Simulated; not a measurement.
# N2Zr2Cl2, a composed functional: a self-consistent calculation at fixed positions

Program: an electronic-structure code (development build), plane waves with its own PAW datasets. The cell matches entry 1537492 of the Crystallography Open Database, at 1.026 times its volume per atom.

## Input

Lengths are in Å, energies in eV and positions fractional. Keys for the starting density, mixing and convergence are left out.

```yaml
crystal:
  lattice:
    - [2.09871755, 0.0, 0.0]
    - [-1.04935877, 1.81754386, 0.0]
    - [0.0, 0.0, 9.3126179]
  atoms:
    - { symbol: "N", position: [0.3333, 0.6666, 0.1] }
    - { symbol: "N", position: [0.6666, 0.3333, 0.9] }
    - { symbol: Zr, position: [0.0, 0.0, 0.147] }
    - { symbol: Zr, position: [0.0, 0.0, 0.853] }
    - { symbol: Cl, position: [0.6666, 0.3333, 0.332] }
    - { symbol: Cl, position: [0.3333, 0.6666, 0.668] }
kpoints:
  mp_grid: { grid: [10, 10, 2], shift: [0.0, 0.0, 0.0] }
magnetization:
  spin_polarized: false
scf:
  occupations: { method: fermi_dirac }
  lower_state_search: "off"
hamiltonian:
  pseudopotentials: { kind: paw }
  xc: { exchange: { rpw86: 0.87, pbe: 0.13 }, correlation: pbesol }
basis:
  ecutwfc: 420
```

## Result

- Free energy: -11268.1016 eV per cell, -1878.0169 eV per atom (its zero depends on the PAW datasets)
- Energy extrapolated to zero smearing: -11268.0453 eV per cell
- Valence electrons: 48
- k-points at the start of the run: 62
- Spin: not polarised

Electrons near each atom are the smooth valence density's integral over a sphere (radii in Å: N 1.02, Zr 1.40, Cl 1.28). The spheres may overlap, only waves up to 11 Å⁻¹ are summed, and the values aren't ionic charges.

| Atom | Electrons |
|---|---|
| N 1 | 10.47 |
| N 2 | 10.47 |
| Zr 3 | 22.51 |
| Zr 4 | 22.51 |
| Cl 5 | 8.50 |
| Cl 6 | 8.50 |

Long-wave Fourier components of the smooth valence density, as the integral over the cell of the density times exp(-iG·r), in electrons:

| h k l | d, Å | Re | Im |
|---|---|---|---|
| 0 0 1 | 9.313 | 14.8 | 0.00 |
| 0 0 2 | 4.656 | -7.72 | 0.00 |
| 0 0 3 | 3.104 | -7.30 | 0.00 |
| 0 0 4 | 2.328 | -14.3 | 0.00 |
| 0 0 5 | 1.863 | -6.19 | 0.00 |
| 0 1 0 | 1.817 | 2.09 | 0.00 |
| 1 0 0 | 1.817 | 2.09 | 0.00 |
| 1 -1 0 | 1.817 | 2.09 | 0.00 |
| 0 1 1 | 1.784 | 2.33 | 0.00 |
| 0 1 -1 | 1.784 | 1.42 | 0.00 |
| 1 0 1 | 1.784 | 1.42 | 0.00 |
| 1 0 -1 | 1.784 | 2.33 | 0.00 |
| 1 -1 1 | 1.784 | 2.33 | 0.00 |
| 1 -1 -1 | 1.784 | 1.42 | 0.00 |

This state isn't known to be the ground state.
